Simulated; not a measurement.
# Au2SbLu, a composed functional: a self-consistent calculation at fixed positions

Program: an electronic-structure code (development build), plane waves with its own PAW datasets. The cell is a known structure type with other elements put in, then strained and with its atoms displaced. It was generated, and needn't be a real material.

## Input

Lengths are in Å, energies in eV and positions fractional. Keys for the starting density, mixing and convergence are left out.

```yaml
crystal:
  lattice:
    - [0.005767, 3.43433, 3.438161]
    - [3.410132, 0.003138, 3.44079]
    - [3.39982, 3.426648, 0.01345]
  atoms:
    - { symbol: Au, position: [0.243545, 0.225323, 0.211432] }
    - { symbol: Au, position: [0.793938, 0.680689, 0.74151] }
    - { symbol: Sb, position: [0.987082, 0.018542, 0.039939] }
    - { symbol: Lu, position: [0.492882, 0.523203, 0.507514] }
kpoints:
  mp_grid: { grid: [5, 5, 5], shift: [0.0, 0.0, 0.0] }
magnetization:
  spin_polarized: false
scf:
  occupations: { method: fermi_dirac, width: 0.0702 }
  lower_state_search: "off"
hamiltonian:
  pseudopotentials: { kind: paw }
  xc: { exchange: r2scan, correlation: pbe }
basis:
  ecutwfc: 500
```

## Result

- Free energy: -47564.8054 eV per cell, -11891.2013 eV per atom (its zero depends on the PAW datasets)
- Energy extrapolated to zero smearing: -47564.7974 eV per cell
- Valence electrons: 78
- k-points at the start of the run: 63
- Spin: not polarised

Electrons near each atom are the smooth valence density's integral over a sphere (radii in Å: Au 1.40, Sb 1.40, Lu 1.40). The spheres may overlap, only waves up to 11 Å⁻¹ are summed, and the values aren't ionic charges.

| Atom | Electrons |
|---|---|
| Au 1 | 18.10 |
| Au 2 | 18.08 |
| Sb 3 | 13.25 |
| Lu 4 | 22.96 |

Long-wave Fourier components of the smooth valence density, as its integral over the cell times exp(-iG·r), in electrons:

| h k l | d, Å | Re | Im |
|---|---|---|---|
| 1 1 1 | 3.959 | -12.1 | -1.13 |
| 0 1 0 | 3.954 | -12.5 | 0.48 |
| 1 0 0 | 3.950 | -4.45 | -0.55 |
| 0 0 1 | 3.938 | -6.53 | -1.33 |
| 1 1 0 | 3.433 | 2.42 | -6.85 |
| 1 0 1 | 3.429 | 2.80 | -2.45 |
| 0 1 1 | 3.402 | 3.71 | -18.2 |
| 2 1 1 | 2.430 | 39.6 | 0.75 |
| 0 1 -1 | 2.422 | 40.0 | 2.19 |
| 1 2 1 | 2.422 | 36.1 | 3.78 |
| 1 -1 0 | 2.417 | 37.9 | -2.95 |
| 1 1 2 | 2.413 | 36.9 | 1.79 |
| 1 0 -1 | 2.411 | 39.4 | -1.19 |
| 2 2 1 | 2.072 | -5.11 | 2.25 |

This state isn't known to be the ground state.
